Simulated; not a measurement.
# Yb2Au8, r2SCAN: a self-consistent calculation at fixed positions

Program: an electronic-structure code (development build), plane waves with its own PAW datasets. The cell matches entry 1510541 of the Crystallography Open Database, at 0.978 times its volume per atom.

## Input

Lengths are in Å, energies in eV and positions fractional. Keys for the starting density, mixing and convergence are left out.

```yaml
crystal:
  lattice:
    - [0.0, 0.0, 4.09684653]
    - [-6.57797935, 6.57797935, 0.0]
    - [3.28898968, 3.28898968, -2.04842326]
  atoms:
    - { symbol: Yb, position: [0.0, 0.0, 0.0], spin: 1.0 }
    - { symbol: Yb, position: [0.5, 0.5, 0.0], spin: -1.0 }
    - { symbol: Au, position: [0.3, 0.1, 0.6], spin: 0.0 }
    - { symbol: Au, position: [0.8, 0.6, 0.6], spin: 0.0 }
    - { symbol: Au, position: [0.4, 0.8, 0.8], spin: 0.0 }
    - { symbol: Au, position: [0.9, 0.3, 0.8], spin: 0.0 }
    - { symbol: Au, position: [0.2, 0.4, 0.4], spin: 0.0 }
    - { symbol: Au, position: [0.7, 0.9, 0.4], spin: 0.0 }
    - { symbol: Au, position: [0.1, 0.7, 0.2], spin: 0.0 }
    - { symbol: Au, position: [0.6, 0.2, 0.2], spin: 0.0 }
kpoints:
  mp_grid: { grid: [5, 2, 4], shift: [0.5, 0.5, 0.5] }
magnetization:
  spin_polarized: true
scf:
  occupations: { method: fermi_dirac, width: 0.0524 }
hamiltonian:
  pseudopotentials: { kind: paw }
  xc: r2scan
basis:
  ecutwfc: 500
```

## Result

- Free energy: -132924.9412 eV per cell, -13292.4941 eV per atom (its zero depends on the PAW datasets)
- Energy extrapolated to zero smearing: -132924.9018 eV per cell
- Valence electrons: 200
- k-points at the start of the run: 20
- Spin: collinear
- Total spin moment of the cell: about 0.0 μB

Electrons near each atom are the smooth valence density's integral over a sphere (radii in Å: Yb 1.40, Au 1.40). The spheres may overlap, only waves up to 11 Å⁻¹ are summed, and the values aren't ionic charges. The spin moments are the program's own, from other spheres that don't overlap.

| Atom | Electrons | Spin moment, μB |
|---|---|---|
| Yb 1 | 22.21 | 0.43 |
| Yb 2 | 22.21 | -0.43 |
| Au 3 | 17.97 | 0.00 |
| Au 4 | 17.97 | 0.00 |
| Au 5 | 17.97 | 0.00 |
| Au 6 | 17.97 | 0.00 |
| Au 7 | 17.97 | 0.00 |
| Au 8 | 17.97 | 0.00 |
| Au 9 | 17.97 | 0.00 |
| Au 10 | 17.97 | 0.00 |

Long-wave Fourier components of the smooth valence density, as its integral over the cell times exp(-iG·r), in electrons:

| h k l | d, Å | Re | Im |
|---|---|---|---|
| 0 0 1 | 4.651 | 9.30 | 0.00 |
| 0 2 0 | 4.651 | 9.28 | 0.00 |
| 1 1 0 | 3.478 | 9.16 | 0.00 |
| 1 1 -1 | 3.478 | 9.15 | 0.00 |
| 1 -1 0 | 3.478 | 9.16 | 0.00 |
| 1 -1 -1 | 3.478 | 9.15 | 0.00 |
| 0 2 1 | 3.289 | 9.11 | 0.00 |
| 0 2 -1 | 3.289 | 9.11 | 0.00 |
| 1 1 1 | 2.389 | 101 | 0.00 |
| 1 1 -2 | 2.389 | 9.67 | 0.00 |
| 1 -1 1 | 2.389 | 9.65 | 0.00 |
| 1 -1 -2 | 2.389 | 101 | 0.00 |
| 1 3 0 | 2.389 | 9.63 | 0.00 |
| 1 3 -1 | 2.389 | 101 | 0.00 |

This state isn't known to be the ground state.
